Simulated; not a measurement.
# BaBr2, PBEsol: a self-consistent calculation at fixed positions

Program: an electronic-structure code (development build), plane waves with its own PAW datasets. The cell is a known structure type with other elements put in, at an estimated volume. It was generated, and needn't be a real material.

## Input

Lengths are in Å, energies in eV and positions fractional. Keys for the starting density, mixing and convergence are left out.

```yaml
crystal:
  lattice:
    - [0.0, 3.747091, 3.747091]
    - [3.747091, 0.0, 3.747091]
    - [3.747091, 3.747091, 0.0]
  atoms:
    - { symbol: Ba, position: [0.0, 0.0, 0.0] }
    - { symbol: Br, position: [0.25, 0.25, 0.25] }
    - { symbol: Br, position: [0.75, 0.75, 0.75] }
kpoints:
  mp_grid: { grid: [4, 4, 4], shift: [0.0, 0.0, 0.0] }
magnetization:
  spin_polarized: false
scf:
  occupations: { method: fermi_dirac, width: 0.0284 }
  lower_state_search: "off"
hamiltonian:
  pseudopotentials: { kind: paw }
  xc: pbesol
basis:
  ecutwfc: 420
```

## Result

- Free energy: -11342.2960 eV per cell, -3780.7653 eV per atom (its zero depends on the PAW datasets)
- Energy extrapolated to zero smearing: -11342.2960 eV per cell
- Valence electrons: 24
- k-points at the start of the run: 8
- Spin: not polarised

Electrons near each atom are the smooth valence density's integral over a sphere (radii in Å: Ba 1.40, Br 1.40). The spheres may overlap, only waves up to 11 Å⁻¹ are summed, and the values aren't ionic charges.

| Atom | Electrons |
|---|---|
| Ba 1 | 7.34 |
| Br 2 | 6.13 |
| Br 3 | 6.13 |

Long-wave Fourier components of the smooth valence density, as the integral over the cell of the density times exp(-iG·r), in electrons:

| h k l | d, Å | Re | Im |
|---|---|---|---|
| 0 0 1 | 4.327 | 5.62 | 0.00 |
| 0 1 0 | 4.327 | 5.62 | 0.00 |
| 1 0 0 | 4.327 | 5.62 | 0.00 |
| 1 1 1 | 4.327 | 5.62 | 0.00 |
| 0 1 1 | 3.747 | -3.31 | 0.00 |
| 1 0 1 | 3.747 | -3.31 | 0.00 |
| 1 1 0 | 3.747 | -3.31 | 0.00 |
| 0 1 -1 | 2.650 | 7.05 | 0.00 |
| 1 0 -1 | 2.650 | 7.05 | 0.00 |
| 1 1 2 | 2.650 | 7.05 | 0.00 |
| 1 2 1 | 2.650 | 7.05 | 0.00 |
| 1 -1 0 | 2.650 | 7.05 | 0.00 |
| 2 1 1 | 2.650 | 7.05 | 0.00 |
| 0 1 2 | 2.260 | 1.65 | 0.00 |

This state isn't known to be the ground state.
